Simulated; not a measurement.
# CoIr3, PBE: a self-consistent calculation at fixed positions

Program: an electronic-structure code (development build), plane waves with its own PAW datasets. The cell is a known structure type with other elements put in, then strained and with its atoms displaced. It was generated, and needn't be a real material.

## Input

Lengths are in Å, energies in eV and positions fractional. Keys for the starting density, mixing and convergence are left out.

```yaml
crystal:
  lattice:
    - [3.718474, 0.015872, 0.003545]
    - [0.015872, 3.753393, 0.017126]
    - [0.003545, 0.017126, 3.752898]
  atoms:
    - { symbol: Co, position: [0.106127, 0.046003, 0.015713] }
    - { symbol: Ir, position: [0.03222, 0.433334, 0.480521] }
    - { symbol: Ir, position: [0.489505, 0.973616, 0.504852] }
    - { symbol: Ir, position: [0.519812, 0.564818, 0.971741] }
kpoints:
  mp_grid: { grid: [5, 5, 5], shift: [0.5, 0.5, 0.5] }
magnetization:
  spin_polarized: false
scf:
  occupations: { method: gaussian, width: 0.2089 }
  lower_state_search: "off"
hamiltonian:
  pseudopotentials: { kind: paw }
  xc: pbe
basis:
  ecutwfc: 420
```

## Result

- Free energy: -40929.8698 eV per cell, -10232.4674 eV per atom (its zero depends on the PAW datasets)
- Energy extrapolated to zero smearing: -40929.8128 eV per cell
- Valence electrons: 68
- k-points at the start of the run: 63
- Spin: not polarised

Electrons near each atom are the smooth valence density's integral over a sphere (radii in Å: Co 1.39, Ir 1.40). The spheres may overlap, only waves up to 11 Å⁻¹ are summed, and the values aren't ionic charges.

| Atom | Electrons |
|---|---|
| Co 1 | 17.62 |
| Ir 2 | 16.44 |
| Ir 3 | 16.60 |
| Ir 4 | 16.47 |

Long-wave Fourier components of the smooth valence density, as its integral over the cell times exp(-iG·r), in electrons:

| h k l | d, Å | Re | Im |
|---|---|---|---|
| 0 1 0 | 3.753 | 3.26 | -2.13 |
| 0 0 1 | 3.753 | 1.85 | -0.36 |
| 1 0 0 | 3.718 | -1.03 | -10.3 |
| 0 1 1 | 2.666 | 1.25 | 0.85 |
| 1 1 0 | 2.653 | -2.67 | -17.9 |
| 1 0 1 | 2.644 | -0.17 | -7.62 |
| 0 1 -1 | 2.642 | 4.11 | 3.41 |
| 1 0 -1 | 2.639 | 2.05 | -0.15 |
| 1 -1 0 | 2.630 | 3.60 | 3.97 |
| 1 1 1 | 2.174 | 23.7 | -7.67 |
| 1 -1 -1 | 2.159 | 27.4 | -6.94 |
| 1 1 -1 | 2.158 | 24.2 | -9.60 |
| 1 -1 1 | 2.149 | 26.7 | -5.70 |
| 0 2 0 | 1.877 | 19.0 | -3.23 |

This state isn't known to be the ground state.
